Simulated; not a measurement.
# Se4Au2O10, BLYP: a self-consistent calculation at fixed positions

Program: an electronic-structure code (development build), plane waves with its own PAW datasets. The cell is a known structure type with other elements put in, then strained and with its atoms displaced. It was generated, and needn't be a real material.

## Input

Lengths are in Å, energies in eV and positions fractional. Keys for the starting density, mixing and convergence are left out.

```yaml
crystal:
  lattice:
    - [0.061024, 5.564887, 0.016346]
    - [6.064824, -2.715386, 0.029929]
    - [2.168821, 0.004153, -6.752698]
  atoms:
    - { symbol: Se, position: [0.437068, 0.713286, 0.308943] }
    - { symbol: Se, position: [0.73511, 0.270646, 0.180618] }
    - { symbol: Se, position: [0.573086, 0.308252, 0.678659] }
    - { symbol: Se, position: [0.290983, 0.713974, 0.795655] }
    - { symbol: Au, position: [0.026006, 0.004291, 0.51841] }
    - { symbol: Au, position: [6.8e-05, 0.990022, 0.011276] }
    - { symbol: O, position: [0.636271, 0.73664, 0.511615] }
    - { symbol: O, position: [0.873972, 0.25726, 0.985599] }
    - { symbol: O, position: [0.330492, 0.250352, 0.488554] }
    - { symbol: O, position: [0.07404, 0.741603, 0.991998] }
    - { symbol: O, position: [0.450492, 0.015764, 0.22475] }
    - { symbol: O, position: [0.55616, 0.005873, 0.762049] }
    - { symbol: O, position: [0.640082, 0.756498, 0.119495] }
    - { symbol: O, position: [0.925981, 0.261652, 0.363081] }
    - { symbol: O, position: [0.363655, 0.263999, 0.860186] }
    - { symbol: O, position: [0.090784, 0.756675, 0.613841] }
kpoints:
  mp_grid: { grid: [4, 3, 3], shift: [0.5, 0.5, 0.0] }
magnetization:
  spin_polarized: false
scf:
  occupations: { method: fermi_dirac }
  lower_state_search: "off"
hamiltonian:
  pseudopotentials: { kind: paw }
  xc: blyp
basis:
  ecutwfc: 420
```

## Result

- Free energy: -53944.0517 eV per cell, -3371.5032 eV per atom (its zero depends on the PAW datasets)
- Energy extrapolated to zero smearing: -53943.9911 eV per cell
- Valence electrons: 162
- k-points at the start of the run: 18
- Spin: not polarised

Electrons near each atom are the smooth valence density's integral over a sphere (radii in Å: Se 1.40, Au 1.40, O 0.95). The spheres may overlap, only waves up to 11 Å⁻¹ are summed, and the values aren't ionic charges.

| Atom | Electrons |
|---|---|
| Se 1 | 16.13 |
| Se 2 | 17.00 |
| Se 3 | 16.05 |
| Se 4 | 15.63 |
| Au 5 | 18.73 |
| Au 6 | 18.21 |
| O 7 | 5.64 |
| O 8 | 5.85 |
| O 9 | 5.80 |
| O 10 | 5.69 |
| O 11 | 5.77 |
| O 12 | 5.69 |
| O 13 | 5.86 |
| O 14 | 5.80 |
| O 15 | 5.84 |
| O 16 | 5.90 |

Long-wave Fourier components of the smooth valence density, as its integral over the cell times exp(-iG·r), in electrons:

| h k l | d, Å | Re | Im |
|---|---|---|---|
| 0 0 1 | 6.766 | 0.00 | 1.83 |
| 0 1 0 | 5.814 | 29.1 | 0.13 |
| 0 1 1 | 5.257 | 1.13 | -1.99 |
| 1 0 0 | 5.064 | -3.28 | -0.81 |
| 1 -1 0 | 4.975 | -2.06 | -0.60 |
| 1 0 1 | 4.322 | 29.1 | 5.20 |
| 1 -1 -1 | 4.291 | -35.6 | -0.52 |
| 0 1 -1 | 3.873 | 4.20 | 1.94 |
| 1 0 -1 | 3.830 | -8.27 | 7.30 |
| 1 -1 1 | 3.775 | 7.29 | 3.61 |
| 0 1 2 | 3.401 | 12.8 | -5.30 |
| 0 0 2 | 3.383 | 1.73 | -7.92 |
| 1 1 1 | 3.227 | -21.8 | 8.11 |
| 1 1 0 | 3.215 | 47.6 | -3.13 |

This state isn't known to be the ground state.
